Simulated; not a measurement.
# Ca2Cu2O4, r2SCAN: a self-consistent calculation at fixed positions

Program: an electronic-structure code (development build), plane waves with its own PAW datasets. The cell matches entry 1525980 of the Crystallography Open Database, at 1.023 times its volume per atom.

## Input

Lengths are in Å, energies in eV and positions fractional. Keys for the starting density, mixing and convergence are left out.

```yaml
crystal:
  lattice:
    - [3.92719089, 0.0, 0.0]
    - [0.0, 3.92719089, 0.0]
    - [0.0, 0.0, 6.47175261]
  atoms:
    - { symbol: Ca, position: [0.5, 0.5, 0.25] }
    - { symbol: Ca, position: [0.5, 0.5, 0.75] }
    - { symbol: Cu, position: [0.0, 0.0, 0.0] }
    - { symbol: Cu, position: [0.0, 0.0, 0.5] }
    - { symbol: O, position: [0.0, 0.5, 0.0] }
    - { symbol: O, position: [0.0, 0.5, 0.5] }
    - { symbol: O, position: [0.5, 0.0, 0.0] }
    - { symbol: O, position: [0.5, 0.0, 0.5] }
kpoints:
  mp_grid: { grid: [5, 5, 3], shift: [0.0, 0.0, 0.0] }
magnetization:
  spin_polarized: true
scf:
  occupations: { method: fermi_dirac, width: 0.1306 }
hamiltonian:
  pseudopotentials: { kind: paw }
  xc: r2scan
basis:
  ecutwfc: 500
```

## Result

- Free energy: -19185.5375 eV per cell, -2398.1922 eV per atom (its zero depends on the PAW datasets)
- Energy extrapolated to zero smearing: -19185.4989 eV per cell
- Valence electrons: 82
- k-points at the start of the run: 12
- Spin: collinear, with every site's spin moment under 0.01 μB

Electrons near each atom are the smooth valence density's integral over a sphere (radii in Å: Ca 1.40, Cu 1.40, O 0.95). The spheres may overlap, only waves up to 11 Å⁻¹ are summed, and the values aren't ionic charges.

| Atom | Electrons |
|---|---|
| Ca 1 | 8.46 |
| Ca 2 | 8.46 |
| Cu 3 | 19.02 |
| Cu 4 | 19.02 |
| O 5 | 5.68 |
| O 6 | 5.68 |
| O 7 | 5.68 |
| O 8 | 5.68 |

Long-wave Fourier components of the smooth valence density, as its integral over the cell times exp(-iG·r), in electrons:

| h k l | d, Å | Re | Im |
|---|---|---|---|
| 0 1 0 | 3.927 | 18.2 | 0.00 |
| 1 0 0 | 3.927 | 18.2 | 0.00 |
| 0 0 2 | 3.236 | 36.9 | 0.00 |
| 1 1 0 | 2.777 | 21.2 | 0.00 |
| 1 -1 0 | 2.777 | 21.2 | 0.00 |
| 0 1 2 | 2.497 | 35.8 | 0.00 |
| 0 1 -2 | 2.497 | 35.8 | 0.00 |
| 1 0 2 | 2.497 | 35.8 | 0.00 |
| 1 0 -2 | 2.497 | 35.8 | 0.00 |
| 1 1 2 | 2.107 | 3.09 | 0.00 |
| 1 1 -2 | 2.107 | 3.09 | 0.00 |
| 1 -1 2 | 2.107 | 3.09 | 0.00 |
| 1 -1 -2 | 2.107 | 3.09 | 0.00 |
| 0 2 0 | 1.964 | 41.3 | 0.00 |

This state isn't known to be the ground state.
